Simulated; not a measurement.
# Pt2V2, PBE0: a self-consistent calculation at fixed positions

Program: an electronic-structure code (development build), plane waves with its own PAW datasets. The cell matches entry 1538690 of the Crystallography Open Database, at 1.040 times its volume per atom.

## Input

Lengths are in Å, energies in eV and positions fractional. Keys for the starting density, mixing and convergence are left out.

```yaml
crystal:
  lattice:
    - [3.859546, 0.0, 0.0]
    - [0.0, 3.859546, 0.0]
    - [0.0, 0.0, 3.930456]
  atoms:
    - { symbol: Pt, position: [0.0, 0.0, 0.0], spin: 0.0 }
    - { symbol: Pt, position: [0.5, 0.5, 0.0], spin: 0.0 }
    - { symbol: V, position: [0.0, 0.5, 0.5], spin: 2.0 }
    - { symbol: V, position: [0.5, 0.0, 0.5], spin: 2.0 }
kpoints:
  mp_grid: { grid: [5, 5, 5], shift: [0, 0, 0] }
magnetization:
  spin_polarized: true
scf:
  occupations: { method: fermi_dirac }
hamiltonian:
  pseudopotentials: { kind: paw }
  xc: pbe0
basis:
  ecutwfc: 420
```

## Result

- Free energy: -30870.1833 eV per cell, -7717.5458 eV per atom (its zero depends on the PAW datasets)
- Energy extrapolated to zero smearing: -30870.1751 eV per cell
- Valence electrons: 62
- k-points at the start of the run: 18
- Spin: collinear
- Total spin moment of the cell: about 0.0 μB

Electrons near each atom are the smooth valence density's integral over a sphere (radii in Å: Pt 1.40, V 1.40). The spheres may overlap, only waves up to 11 Å⁻¹ are summed, and the values aren't ionic charges. The spin moments are the program's own, from other spheres that don't overlap.

| Atom | Electrons | Spin moment, μB |
|---|---|---|
| Pt 1 | 17.23 | 0.00 |
| Pt 2 | 17.23 | 0.00 |
| V 3 | 12.22 | -1.83 |
| V 4 | 12.22 | 1.83 |

Long-wave Fourier components of the smooth valence density, as its integral over the cell times exp(-iG·r), in electrons:

| h k l | d, Å | Re | Im |
|---|---|---|---|
| 0 0 1 | 3.930 | 6.96 | 0.00 |
| 1 1 0 | 2.729 | 4.27 | 0.00 |
| 1 -1 0 | 2.729 | 4.27 | 0.00 |
| 1 1 1 | 2.242 | 28.0 | 0.00 |
| 1 1 -1 | 2.242 | 28.0 | 0.00 |
| 1 -1 1 | 2.242 | 28.0 | 0.00 |
| 1 -1 -1 | 2.242 | 28.0 | 0.00 |
| 0 0 2 | 1.965 | 23.4 | 0.00 |
| 0 2 0 | 1.930 | 22.8 | 0.00 |
| 2 0 0 | 1.930 | 22.8 | 0.00 |
| 0 2 1 | 1.732 | 0.11 | 0.00 |
| 0 2 -1 | 1.732 | 0.11 | 0.00 |
| 2 0 1 | 1.732 | 0.11 | 0.00 |
| 2 0 -1 | 1.732 | 0.11 | 0.00 |

This state isn't known to be the ground state.
